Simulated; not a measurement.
# Ni2As2Mn2, ωPBEh: a self-consistent calculation at fixed positions

Program: an electronic-structure code (development build), plane waves with its own PAW datasets. The cell is a known structure type with other elements put in, at an estimated volume. It was generated, and needn't be a real material.

## Input

Lengths are in Å, energies in eV and positions fractional. Keys for the starting density, mixing and convergence are left out.

```yaml
crystal:
  lattice:
    - [3.72092652, 0.0, 0.0]
    - [0.0, 3.72092652, 0.0]
    - [0.0, 0.0, 5.9595062]
  atoms:
    - { symbol: Ni, position: [0.0, 0.0, 0.0], spin: 2.0 }
    - { symbol: Ni, position: [0.5, 0.5, 0.0], spin: -2.0 }
    - { symbol: As, position: [0.0, 0.5, 0.746] }
    - { symbol: As, position: [0.5, 0.0, 0.254] }
    - { symbol: Mn, position: [0.0, 0.5, 0.3293], spin: 4.5 }
    - { symbol: Mn, position: [0.5, 0.0, 0.6707], spin: -4.5 }
kpoints:
  mp_grid: { grid: [3, 3, 2], shift: [0, 0, 0] }
magnetization:
  spin_polarized: true
scf:
  occupations: { method: fermi_dirac }
hamiltonian:
  pseudopotentials: { kind: paw }
  xc: wpbeh
basis:
  ecutwfc: 420
```

## Result

The hybrid ran on the mesh above. Its free energy and density were then corrected to a 5×5×3 mesh, by adding the change that a PBE run showed between the two meshes.

- Free energy: -29190.3498 eV per cell, -4865.0583 eV per atom (its zero depends on the PAW datasets)
- Valence electrons: 96
- k-points at the start of the run: 8
- Spin: collinear
- Total spin moment of the cell: about 0.0 μB

Electrons near each atom are the smooth valence density's integral over a sphere (radii in Å: Ni 1.38, As 1.40, Mn 1.40). The spheres may overlap, only waves up to 11 Å⁻¹ are summed, and the values aren't ionic charges. The spin moments are the program's own, from other spheres that don't overlap.

| Atom | Electrons | Spin moment, μB |
|---|---|---|
| Ni 1 | 18.19 | 0.00 |
| Ni 2 | 18.19 | 0.00 |
| As 3 | 14.53 | 0.04 |
| As 4 | 14.53 | -0.04 |
| Mn 5 | 14.22 | 4.01 |
| Mn 6 | 14.22 | -4.01 |

Long-wave Fourier components of the smooth valence density, as the integral over the cell of the density times exp(-iG·r), in electrons:

| h k l | d, Å | Re | Im |
|---|---|---|---|
| 0 0 1 | 5.960 | 19.9 | 0.00 |
| 0 1 1 | 3.156 | 0.00 | -2.05 |
| 0 1 -1 | 3.156 | 0.00 | 2.05 |
| 1 0 1 | 3.156 | 0.00 | 2.05 |
| 1 0 -1 | 3.156 | 0.00 | -2.05 |
| 0 0 2 | 2.980 | -3.83 | 0.00 |
| 1 1 0 | 2.631 | -11.8 | 0.00 |
| 1 -1 0 | 2.631 | -11.8 | 0.00 |
| 1 1 1 | 2.407 | 33.2 | 0.00 |
| 1 1 -1 | 2.407 | 33.2 | 0.00 |
| 1 -1 1 | 2.407 | 33.2 | 0.00 |
| 1 -1 -1 | 2.407 | 33.2 | 0.00 |
| 0 1 2 | 2.326 | 0.00 | -13.5 |
| 0 1 -2 | 2.326 | 0.00 | 13.5 |

This state isn't known to be the ground state. The atoms' spin moments are those before the correction to the finer mesh.
